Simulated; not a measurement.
# N3Ca3B, PBE: a self-consistent calculation at fixed positions

Program: an electronic-structure code (development build), plane waves with its own PAW datasets. The cell is strained, with displaced atoms. It was generated, and needn't be a real material.

## Input

Lengths are in Å, energies in eV and positions fractional. Keys for the starting density, mixing and convergence are left out.

```yaml
crystal:
  lattice:
    - [3.525124, 0.03882, -0.052581]
    - [0.03882, 3.581666, 0.010449]
    - [-0.121676, 0.02418, 8.408899]
  atoms:
    - { symbol: "N", position: [0.009668, 0.022685, 0.337375] }
    - { symbol: "N", position: [0.993164, 0.997758, 0.670861] }
    - { symbol: Ca, position: [0.498685, 0.511649, 0.273576] }
    - { symbol: Ca, position: [0.488468, 0.502621, 0.721881] }
    - { symbol: "N", position: [0.493799, 0.498513, 0.996712] }
    - { symbol: Ca, position: [0.99354, 0.987898, 0.99981] }
    - { symbol: B, position: [0.002454, 0.98986, 0.501296] }
kpoints:
  mp_grid: { grid: [5, 5, 2], shift: [0.0, 0.5, 0.0] }
magnetization:
  spin_polarized: false
scf:
  occupations: { method: fermi_dirac }
  lower_state_search: "off"
hamiltonian:
  pseudopotentials: { kind: paw }
  xc: pbe
basis:
  ecutwfc: 420
```

## Result

- Free energy: -6765.7794 eV per cell, -966.5399 eV per atom (its zero depends on the PAW datasets)
- Energy extrapolated to zero smearing: -6765.7768 eV per cell
- Valence electrons: 48
- k-points at the start of the run: 26
- Spin: not polarised

Electrons near each atom are the smooth valence density's integral over a sphere (radii in Å: N 1.02, Ca 1.40, B 1.15). The spheres may overlap, only waves up to 11 Å⁻¹ are summed, and the values aren't ionic charges.

| Atom | Electrons |
|---|---|
| N 1 | 5.03 |
| N 2 | 4.98 |
| Ca 3 | 8.59 |
| Ca 4 | 8.61 |
| N 5 | 4.75 |
| Ca 6 | 8.58 |
| B 7 | 3.98 |

Long-wave Fourier components of the smooth valence density, as the integral over the cell of the density times exp(-iG·r), in electrons:

| h k l | d, Å | Re | Im |
|---|---|---|---|
| 0 0 1 | 8.406 | 3.65 | 0.23 |
| 0 0 2 | 4.203 | -4.33 | 0.00 |
| 0 1 0 | 3.581 | -1.01 | 0.62 |
| 1 0 0 | 3.523 | -0.97 | -0.51 |
| 0 1 1 | 3.302 | -1.27 | 0.59 |
| 0 1 -1 | 3.287 | -0.91 | 0.44 |
| 1 0 -1 | 3.284 | -1.13 | 0.17 |
| 1 0 1 | 3.216 | -0.99 | 0.32 |
| 0 0 3 | 2.802 | 19.5 | -0.07 |
| 1 0 -2 | 2.740 | 9.59 | 0.17 |
| 0 1 2 | 2.734 | 10.1 | 0.46 |
| 0 1 -2 | 2.717 | 9.34 | -0.14 |
| 1 0 2 | 2.662 | 9.71 | 0.78 |
| 1 1 0 | 2.540 | 24.3 | 0.26 |

This state isn't known to be the ground state.
